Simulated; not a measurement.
# Cu2F8Na4, PBE +U: a self-consistent calculation at fixed positions

Program: an electronic-structure code (development build), plane waves with its own PAW datasets. The cell is strained, with displaced atoms. It was generated, and needn't be a real material.

## Input

Lengths are in Å, energies in eV and positions fractional. Keys for the starting density, mixing and convergence are left out.

```yaml
crystal:
  lattice:
    - [3.145138, 0.042536, 0.031544]
    - [0.121997, 9.151034, -0.078524]
    - [-0.180582, -0.050161, 5.425976]
  atoms:
    - { symbol: Cu, position: [0.025014, 0.994839, 0.974141], spin: 1.0 }
    - { symbol: Cu, position: [0.957482, 0.500026, 0.515034], spin: -1.0 }
    - { symbol: F, position: [0.562525, 0.439558, 0.241356] }
    - { symbol: F, position: [0.425307, 0.950858, 0.245597] }
    - { symbol: F, position: [0.468063, 0.533842, 0.703844] }
    - { symbol: F, position: [0.556964, 0.061859, 0.77083] }
    - { symbol: Na, position: [0.517365, 0.178182, 0.420239] }
    - { symbol: Na, position: [0.426729, 0.691891, 0.042768] }
    - { symbol: Na, position: [0.500158, 0.820177, 0.561749] }
    - { symbol: Na, position: [0.57637, 0.322406, 0.955918] }
    - { symbol: F, position: [0.008993, 0.19181, 0.142688] }
    - { symbol: F, position: [0.990287, 0.700355, 0.385334] }
    - { symbol: F, position: [0.986669, 0.820037, 0.858716] }
    - { symbol: F, position: [0.073412, 0.304679, 0.595604] }
kpoints:
  mp_grid: { grid: [6, 2, 4], shift: [0.0, 0.0, 0.5] }
magnetization:
  spin_polarized: true
scf:
  occupations: { method: gaussian, width: 0.0841 }
hamiltonian:
  pseudopotentials: { kind: paw }
  xc: pbe
  hubbard:
    sites: [{ species: Cu, l: d, u_eff: 1.75 }]
    projectors: all-electron-ortho-atomic
basis:
  ecutwfc: 420
```

## Result

- Free energy: -25669.1738 eV per cell, -1833.5124 eV per atom (its zero depends on the PAW datasets)
- Energy extrapolated to zero smearing: -25669.1738 eV per cell
- Valence electrons: 130
- k-points at the start of the run: 24
- Spin: collinear
- Total spin moment of the cell: about 0.0 μB

Electrons near each atom are the smooth valence density's integral over a sphere (radii in Å: Cu 1.40, F 0.96, Na 1.40). The spheres may overlap, only waves up to 11 Å⁻¹ are summed, and the values aren't ionic charges. The spin moments are the program's own, from other spheres that don't overlap.

| Atom | Electrons | Spin moment, μB |
|---|---|---|
| Cu 1 | 19.45 | 0.70 |
| Cu 2 | 19.22 | -0.73 |
| F 3 | 6.74 | -0.05 |
| F 4 | 6.72 | 0.06 |
| F 5 | 6.78 | -0.05 |
| F 6 | 6.74 | 0.06 |
| Na 7 | 8.72 | 0.00 |
| Na 8 | 8.47 | 0.00 |
| Na 9 | 8.70 | 0.00 |
| Na 10 | 8.87 | 0.00 |
| F 11 | 6.75 | 0.06 |
| F 12 | 6.74 | -0.05 |
| F 13 | 6.84 | 0.06 |
| F 14 | 6.75 | -0.08 |

Long-wave Fourier components of the smooth valence density, as the integral over the cell of the density times exp(-iG·r), in electrons:

| h k l | d, Å | Re | Im |
|---|---|---|---|
| 0 1 0 | 9.148 | 1.34 | -0.90 |
| 0 0 1 | 5.427 | -1.84 | 2.48 |
| 0 1 -1 | 4.704 | 33.2 | -0.77 |
| 0 1 1 | 4.632 | 26.6 | 0.62 |
| 0 2 0 | 4.574 | 14.2 | 3.90 |
| 0 2 -1 | 3.528 | 4.99 | -3.81 |
| 0 2 1 | 3.467 | -4.43 | 7.83 |
| 1 0 0 | 3.144 | 3.79 | 0.89 |
| 0 3 0 | 3.049 | -2.98 | -2.15 |
| 1 1 0 | 2.997 | 6.27 | -4.91 |
| 1 -1 0 | 2.949 | -4.59 | -8.39 |
| 1 0 -1 | 2.748 | 1.34 | -6.86 |
| 0 0 2 | 2.713 | 26.0 | 0.77 |
| 1 0 1 | 2.694 | -1.53 | -0.93 |

This state isn't known to be the ground state.
